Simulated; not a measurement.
# NdO6C3H3, PBE: a self-consistent calculation at fixed positions

Program: an electronic-structure code (development build), plane waves with its own PAW datasets. The cell is a known structure type with other elements put in, then strained and with its atoms displaced. It was generated, and needn't be a real material.

## Input

Lengths are in Å, energies in eV and positions fractional. Keys for the starting density, mixing and convergence are left out.

```yaml
crystal:
  lattice:
    - [5.214886, 3.029219, 1.343689]
    - [-5.209107, 3.026726, 1.326622]
    - [0.000731, -6.047301, 1.315507]
  atoms:
    - { symbol: Nd, position: [0.844835, 0.855668, 0.850442] }
    - { symbol: O, position: [0.944811, 0.552908, 0.954221] }
    - { symbol: O, position: [0.950068, 0.950133, 0.54709] }
    - { symbol: O, position: [0.566587, 0.968375, 0.970337] }
    - { symbol: O, position: [0.257471, 0.518571, 0.253093] }
    - { symbol: O, position: [0.266873, 0.262794, 0.515385] }
    - { symbol: O, position: [0.530976, 0.264797, 0.276155] }
    - { symbol: C, position: [0.22967, 0.697403, 0.235529] }
    - { symbol: C, position: [0.233593, 0.240792, 0.701273] }
    - { symbol: C, position: [0.692823, 0.238965, 0.229256] }
    - { symbol: H, position: [0.467117, 0.991219, 0.482481] }
    - { symbol: H, position: [0.468975, 0.47814, 0.990037] }
    - { symbol: H, position: [0.980731, 0.467595, 0.47798] }
kpoints:
  mp_grid: { grid: [5, 5, 5], shift: [0.5, 0.5, 0.5] }
magnetization:
  spin_polarized: false
scf:
  occupations: { method: fermi_dirac }
  lower_state_search: "off"
hamiltonian:
  pseudopotentials: { kind: paw }
  xc: pbe
basis:
  ecutwfc: 420
```

## Result

- Free energy: -11537.0553 eV per cell, -887.4658 eV per atom (its zero depends on the PAW datasets)
- Energy extrapolated to zero smearing: -11536.7420 eV per cell
- Valence electrons: 65
- k-points at the start of the run: 63
- Spin: not polarised

Electrons near each atom are the smooth valence density's integral over a sphere (radii in Å: Nd 1.40, O 0.95, C 1.06, H 0.66). The spheres may overlap, only waves up to 11 Å⁻¹ are summed, and the values aren't ionic charges.

| Atom | Electrons |
|---|---|
| Nd 1 | 11.43 |
| O 2 | 5.96 |
| O 3 | 5.95 |
| O 4 | 6.07 |
| O 5 | 6.05 |
| O 6 | 5.93 |
| O 7 | 6.08 |
| C 8 | 5.74 |
| C 9 | 5.43 |
| C 10 | 6.11 |
| H 11 | 0.90 |
| H 12 | 0.92 |
| H 13 | 0.93 |

Long-wave Fourier components of the smooth valence density, as the integral over the cell of the density times exp(-iG·r), in electrons:

| h k l | d, Å | Re | Im |
|---|---|---|---|
| 1 0 -1 | 5.234 | 8.39 | 0.55 |
| 0 1 -1 | 5.232 | 7.98 | 0.09 |
| 1 -1 0 | 5.212 | 7.82 | 0.16 |
| 1 0 0 | 3.654 | 2.73 | 0.15 |
| 0 1 0 | 3.646 | 2.82 | -1.66 |
| 0 0 1 | 3.643 | 2.82 | -1.83 |
| 1 1 -2 | 3.025 | -7.27 | -1.52 |
| 2 -1 -1 | 3.014 | -6.39 | 1.67 |
| 1 -2 1 | 3.013 | -7.81 | -1.33 |
| 1 1 -1 | 3.001 | -10.6 | 12.0 |
| 1 -1 1 | 2.990 | -10.9 | 13.3 |
| 1 -1 -1 | 2.982 | -10.3 | -11.4 |
| 2 0 -2 | 2.617 | 15.1 | 1.42 |
| 0 2 -2 | 2.616 | 15.0 | 0.78 |

This state isn't known to be the ground state. Spin polarisation was switched off, and a magnetic state may lie much lower.
